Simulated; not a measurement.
# I2O4H2, r2SCAN0: a self-consistent calculation at fixed positions

Program: an electronic-structure code (development build), plane waves with its own PAW datasets. The cell is a known structure type with other elements put in, at an estimated volume. It was generated, and needn't be a real material.

## Input

Lengths are in Å, energies in eV and positions fractional. Keys for the starting density, mixing and convergence are left out.

```yaml
crystal:
  lattice:
    - [-4.817578, 0.0, 0.0]
    - [0.0, 0.0, 3.809247]
    - [0.0, 7.718083, 1.904624]
  atoms:
    - { symbol: I, position: [0.75, 0.19, 0.62] }
    - { symbol: I, position: [0.25, 0.81, 0.38] }
    - { symbol: O, position: [0.75, 0.81, 0.38] }
    - { symbol: O, position: [0.25, 0.19, 0.62] }
    - { symbol: O, position: [0.75, 0.577, 0.846] }
    - { symbol: O, position: [0.25, 0.423, 0.154] }
    - { symbol: H, position: [0.0, 0.0, 0.0] }
    - { symbol: H, position: [0.5, 0.0, 0.0] }
kpoints:
  mp_grid: { grid: [2, 3, 2], shift: [0, 0, 0] }
magnetization:
  spin_polarized: false
scf:
  occupations: { method: fermi_dirac, width: 0.1013 }
hamiltonian:
  pseudopotentials: { kind: paw }
  xc: r2scan0
basis:
  ecutwfc: 500
```

## Result

The hybrid ran on the mesh above. Its free energy and density were then corrected to a 4×5×3 mesh, by adding the change that an r2SCAN run showed between the two meshes.

- Free energy: -17335.0178 eV per cell, -2166.8772 eV per atom (its zero depends on the PAW datasets)
- Valence electrons: 60
- k-points at the start of the run: 8
- Spin: not polarised

Electrons near each atom are the smooth valence density's integral over a sphere (radii in Å: I 1.40, O 0.95, H 0.66). The spheres may overlap, only waves up to 11 Å⁻¹ are summed, and the values aren't ionic charges.

| Atom | Electrons |
|---|---|
| I 1 | 14.59 |
| I 2 | 14.59 |
| O 3 | 5.40 |
| O 4 | 5.40 |
| O 5 | 5.24 |
| O 6 | 5.24 |
| H 7 | 0.32 |
| H 8 | 0.32 |

Long-wave Fourier components of the smooth valence density, as its integral over the cell times exp(-iG·r), in electrons:

| h k l | d, Å | Re | Im |
|---|---|---|---|
| 0 0 1 | 7.718 | -22.3 | 0.00 |
| 1 0 1 | 4.087 | -17.9 | 0.00 |
| 1 0 -1 | 4.087 | 17.9 | 0.00 |
| 0 0 2 | 3.859 | -0.33 | 0.00 |
| 0 1 0 | 3.698 | 4.38 | 0.00 |
| 0 1 1 | 3.698 | 4.38 | 0.00 |
| 0 1 2 | 3.062 | -26.4 | 0.00 |
| 0 1 -1 | 3.062 | -26.4 | 0.00 |
| 1 0 2 | 3.012 | 2.87 | 0.00 |
| 1 0 -2 | 3.012 | -2.87 | 0.00 |
| 1 1 0 | 2.934 | 6.03 | 0.00 |
| 1 1 1 | 2.934 | -6.03 | 0.00 |
| 1 -1 0 | 2.934 | -6.03 | 0.00 |
| 1 -1 -1 | 2.934 | 6.03 | 0.00 |

This state isn't known to be the ground state.
